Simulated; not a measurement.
# Zn2Sb2, PBE with spin-orbit coupling: a self-consistent calculation at fixed positions

Program: an electronic-structure code (development build), plane waves with its own PAW datasets. The cell is a known structure type with other elements put in, then strained and with its atoms displaced. It was generated, and needn't be a real material.

## Input

Lengths are in Å, energies in eV and positions fractional. Keys for the starting density, mixing and convergence are left out.

```yaml
crystal:
  lattice:
    - [1.937297, 3.469158, 0.050482]
    - [-1.960107, 3.482328, -0.028503]
    - [0.105993, 0.017029, 5.27651]
  atoms:
    - { symbol: Zn, position: [0.013566, 0.990439, 0.998205] }
    - { symbol: Zn, position: [0.002453, 0.996807, 0.494842] }
    - { symbol: Sb, position: [0.310242, 0.375388, 0.25889] }
    - { symbol: Sb, position: [0.647802, 0.678752, 0.732725] }
kpoints:
  mp_grid: { grid: [5, 5, 4], shift: [0.0, 0.0, 0.0] }
magnetization:
  noncollinear: true
  spin_orbit: true
scf:
  occupations: { method: fermi_dirac }
hamiltonian:
  pseudopotentials: { kind: paw_fr }
  xc: pbe
basis:
  ecutwfc: 420
```

## Result

- Free energy: -19609.9253 eV per cell, -4902.4813 eV per atom (its zero depends on the PAW datasets)
- Energy extrapolated to zero smearing: -19609.9013 eV per cell
- Valence electrons: 54
- k-points at the start of the run: 51
- Spin: spinor wavefunctions, with every site's spin moment under 0.01 μB

Electrons near each atom are the smooth valence density's integral over a sphere (radii in Å: Zn 1.40, Sb 1.40). The spheres may overlap, only waves up to 11 Å⁻¹ are summed, and the values aren't ionic charges.

| Atom | Electrons |
|---|---|
| Zn 1 | 11.68 |
| Zn 2 | 11.84 |
| Sb 3 | 13.37 |
| Sb 4 | 13.36 |

Long-wave Fourier components of the smooth valence density, as its integral over the cell times exp(-iG·r), in electrons:

| h k l | d, Å | Re | Im |
|---|---|---|---|
| 0 0 1 | 5.273 | -2.00 | -0.27 |
| 1 1 0 | 3.476 | 9.67 | 0.14 |
| 0 1 0 | 3.408 | 6.80 | 2.66 |
| 1 0 0 | 3.388 | 8.47 | -2.17 |
| 1 1 1 | 2.911 | 16.2 | -0.62 |
| 0 1 -1 | 2.905 | 14.6 | -2.39 |
| 1 0 1 | 2.901 | -14.2 | -3.01 |
| 1 1 -1 | 2.893 | -14.9 | 0.89 |
| 0 1 1 | 2.821 | -12.8 | 1.99 |
| 1 0 -1 | 2.802 | 15.1 | 1.20 |
| 0 0 2 | 2.637 | -0.01 | -0.14 |
| 1 0 2 | 2.120 | 21.0 | 1.33 |
| 0 1 -2 | 2.119 | 18.6 | -1.23 |
| 1 1 2 | 2.107 | 16.6 | 0.49 |

This state isn't known to be the ground state.
